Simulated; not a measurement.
# Ca2Tl2, a composed functional: a self-consistent calculation at fixed positions

Program: an electronic-structure code (development build), plane waves with its own PAW datasets. The cell is strained, with displaced atoms. It was generated, and needn't be a real material.

## Input

Lengths are in Å, energies in eV and positions fractional. Keys for the starting density, mixing and convergence are left out.

```yaml
crystal:
  lattice:
    - [7.879465, 0.002825, -0.00801]
    - [0.001413, 3.940612, -0.004315]
    - [-0.004005, -0.004315, 3.954142]
  atoms:
    - { symbol: Ca, position: [0.993189, 0.010621, 0.032643] }
    - { symbol: Ca, position: [0.496925, 0.003937, 0.004366] }
    - { symbol: Tl, position: [0.244936, 0.504937, 0.525114] }
    - { symbol: Tl, position: [0.753129, 0.514959, 0.498121] }
kpoints:
  mp_grid: { grid: [3, 5, 5], shift: [0.5, 0.5, 0.5] }
magnetization:
  spin_polarized: false
scf:
  occupations: { method: fermi_dirac, width: 0.029 }
  lower_state_search: "off"
hamiltonian:
  pseudopotentials: { kind: paw }
  xc: { exchange: r2scan, correlation: pbe }
basis:
  ecutwfc: 500
```

## Result

- Free energy: -26558.6612 eV per cell, -6639.6653 eV per atom (its zero depends on the PAW datasets)
- Energy extrapolated to zero smearing: -26558.6565 eV per cell
- Valence electrons: 46
- k-points at the start of the run: 38
- Spin: not polarised

Electrons near each atom are the smooth valence density's integral over a sphere (radii in Å: Ca 1.40, Tl 1.40). The spheres may overlap, only waves up to 11 Å⁻¹ are summed, and the values aren't ionic charges.

| Atom | Electrons |
|---|---|
| Ca 1 | 8.35 |
| Ca 2 | 8.34 |
| Tl 3 | 11.30 |
| Tl 4 | 11.31 |

Long-wave Fourier components of the smooth valence density, as its integral over the cell times exp(-iG·r), in electrons:

| h k l | d, Å | Re | Im |
|---|---|---|---|
| 1 0 0 | 7.880 | 0.61 | 0.21 |
| 0 0 1 | 3.954 | -4.28 | -0.27 |
| 0 1 0 | 3.941 | -4.21 | 0.49 |
| 2 0 0 | 3.940 | -4.35 | 0.62 |
| 1 0 -1 | 3.537 | -1.99 | 1.11 |
| 1 0 1 | 3.531 | 0.87 | -1.04 |
| 1 1 0 | 3.525 | -0.94 | -0.07 |
| 1 -1 0 | 3.523 | 0.05 | 0.42 |
| 0 1 -1 | 2.794 | 23.0 | 0.86 |
| 2 0 -1 | 2.794 | 22.7 | 2.91 |
| 0 1 1 | 2.788 | 22.7 | -3.37 |
| 2 0 1 | 2.788 | 23.0 | -1.33 |
| 2 1 0 | 2.787 | 23.0 | -0.47 |
| 2 -1 0 | 2.785 | 22.9 | 2.06 |

This state isn't known to be the ground state.
